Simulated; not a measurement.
# Cl4Se4Nb2, PBE: a self-consistent calculation at fixed positions

Program: an electronic-structure code (development build), plane waves with its own PAW datasets. The cell is strained, with displaced atoms. It was generated, and needn't be a real material.

## Input

Lengths are in Å, energies in eV and positions fractional. Keys for the starting density, mixing and convergence are left out.

```yaml
crystal:
  lattice:
    - [6.145089, -0.135518, 0.010679]
    - [-3.190388, 5.670293, 0.026337]
    - [-2.585347, 1.844112, 6.274267]
  atoms:
    - { symbol: Cl, position: [0.574987, 0.343766, 0.209613] }
    - { symbol: Cl, position: [0.395587, 0.61096, 0.767867] }
    - { symbol: Se, position: [0.915927, 0.12478, 0.683603] }
    - { symbol: Se, position: [0.075599, 0.897641, 0.334121] }
    - { symbol: Cl, position: [0.175237, 0.529255, 0.215688] }
    - { symbol: Cl, position: [0.850706, 0.481148, 0.773971] }
    - { symbol: Se, position: [0.252123, 0.047738, 0.84182] }
    - { symbol: Se, position: [0.716925, 0.928932, 0.16445] }
    - { symbol: Nb, position: [0.126404, 0.223499, 0.028705] }
    - { symbol: Nb, position: [0.84474, 0.707736, 0.021119] }
kpoints:
  mp_grid: { grid: [4, 4, 3], shift: [0.5, 0.0, 0.5] }
magnetization:
  spin_polarized: false
scf:
  occupations: { method: fermi_dirac }
  lower_state_search: "off"
hamiltonian:
  pseudopotentials: { kind: paw }
  xc: pbe
basis:
  ecutwfc: 420
```

## Result

- Free energy: -35305.5496 eV per cell, -3530.5550 eV per atom (its zero depends on the PAW datasets)
- Energy extrapolated to zero smearing: -35305.5481 eV per cell
- Valence electrons: 118
- k-points at the start of the run: 24
- Spin: not polarised

Electrons near each atom are the smooth valence density's integral over a sphere (radii in Å: Cl 1.28, Se 1.40, Nb 1.40). The spheres may overlap, only waves up to 11 Å⁻¹ are summed, and the values aren't ionic charges.

| Atom | Electrons |
|---|---|
| Cl 1 | 6.43 |
| Cl 2 | 6.27 |
| Se 3 | 15.30 |
| Se 4 | 15.51 |
| Cl 5 | 6.27 |
| Cl 6 | 6.23 |
| Se 7 | 15.30 |
| Se 8 | 15.36 |
| Nb 9 | 11.79 |
| Nb 10 | 11.55 |

Long-wave Fourier components of the smooth valence density, as its integral over the cell times exp(-iG·r), in electrons:

| h k l | d, Å | Re | Im |
|---|---|---|---|
| 0 0 1 | 6.269 | 28.0 | -2.64 |
| 0 1 0 | 5.376 | 27.2 | -0.45 |
| 1 0 0 | 5.176 | 30.5 | 0.16 |
| 1 -1 -1 | 5.141 | 15.6 | 1.93 |
| 1 -1 0 | 4.899 | 25.9 | -0.47 |
| 0 1 1 | 4.796 | 17.4 | -1.72 |
| 1 0 -1 | 4.469 | -8.35 | -0.93 |
| 1 0 1 | 3.639 | 5.86 | 2.14 |
| 0 1 -1 | 3.613 | -15.6 | 1.16 |
| 1 -1 -2 | 3.432 | -29.9 | -4.63 |
| 1 -2 -1 | 3.248 | 4.73 | 8.19 |
| 1 -1 1 | 3.221 | 7.62 | -4.20 |
| 0 0 2 | 3.134 | -23.1 | -3.92 |
| 1 1 0 | 3.128 | 5.11 | -4.07 |

This state isn't known to be the ground state.
